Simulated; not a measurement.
# Ir4As8, a composed functional: a self-consistent calculation at fixed positions

Program: an electronic-structure code (development build), plane waves with its own PAW datasets. The cell is a crystal's, with a point defect. It was generated, and needn't be a real material.

## Input

Lengths are in Å, energies in eV and positions fractional. Keys for the starting density, mixing and convergence are left out.

```yaml
crystal:
  lattice:
    - [5.938044, -0.088564, -0.052666]
    - [-0.08881, 6.091877, -0.243421]
    - [-2.428291, -0.191465, 5.53142]
  atoms:
    - { symbol: Ir, position: [0.289487, 0.011816, 0.301169] }
    - { symbol: Ir, position: [0.698726, 0.49518, 0.19068] }
    - { symbol: As, position: [0.714582, 0.993636, 0.720808] }
    - { symbol: Ir, position: [0.279904, 0.496684, 0.783904] }
    - { symbol: As, position: [0.326237, 0.381441, 0.180087] }
    - { symbol: As, position: [0.640939, 0.854797, 0.299179] }
    - { symbol: As, position: [0.64802, 0.654459, 0.807483] }
    - { symbol: As, position: [0.340035, 0.133348, 0.678257] }
    - { symbol: Ir, position: [0.149418, 0.61542, 0.359141] }
    - { symbol: As, position: [0.870287, 0.113441, 0.104661] }
    - { symbol: As, position: [0.827714, 0.365947, 0.646629] }
    - { symbol: As, position: [0.148011, 0.898271, 0.89004] }
kpoints:
  mp_grid: { grid: [4, 3, 4], shift: [0.0, 0.0, 0.0] }
magnetization:
  spin_polarized: false
scf:
  occupations: { method: fermi_dirac }
  lower_state_search: "off"
hamiltonian:
  pseudopotentials: { kind: paw }
  xc:
    exchange: { pbe: { weight: 1.0, kappa: 1.194, mu: 0.245 } }
    correlation: pbe
basis:
  ecutwfc: 420
```

## Result

- Free energy: -86918.3129 eV per cell, -7243.1927 eV per atom (its zero depends on the PAW datasets)
- Energy extrapolated to zero smearing: -86918.2287 eV per cell
- Valence electrons: 188
- k-points at the start of the run: 26
- Spin: not polarised

Electrons near each atom are the smooth valence density's integral over a sphere (radii in Å: Ir 1.40, As 1.40). The spheres may overlap, only waves up to 11 Å⁻¹ are summed, and the values aren't ionic charges.

| Atom | Electrons |
|---|---|
| Ir 1 | 16.68 |
| Ir 2 | 16.40 |
| As 3 | 14.98 |
| Ir 4 | 16.41 |
| As 5 | 14.81 |
| As 6 | 14.48 |
| As 7 | 14.66 |
| As 8 | 14.72 |
| Ir 9 | 16.16 |
| As 10 | 14.49 |
| As 11 | 14.19 |
| As 12 | 14.40 |

Long-wave Fourier components of the smooth valence density, as its integral over the cell times exp(-iG·r), in electrons:

| h k l | d, Å | Re | Im |
|---|---|---|---|
| 0 1 0 | 6.075 | -0.89 | 0.32 |
| 0 0 1 | 5.496 | 5.26 | -0.83 |
| 1 0 0 | 5.409 | -11.3 | -4.73 |
| 1 0 -1 | 5.028 | 9.15 | 4.46 |
| 0 1 -1 | 4.251 | -3.29 | -2.14 |
| 1 -1 0 | 4.166 | 7.43 | 3.90 |
| 1 1 0 | 3.924 | -2.62 | -2.64 |
| 0 1 1 | 3.920 | 3.25 | 3.00 |
| 1 1 -1 | 3.909 | 26.0 | -2.05 |
| 1 -1 -1 | 3.838 | 26.5 | 3.05 |
| 1 0 1 | 3.244 | -1.40 | 2.60 |
| 0 2 0 | 3.037 | 38.3 | 0.39 |
| 1 0 -2 | 2.999 | -3.39 | -2.56 |
| 1 -1 1 | 2.967 | 19.7 | 2.79 |

This state isn't known to be the ground state.
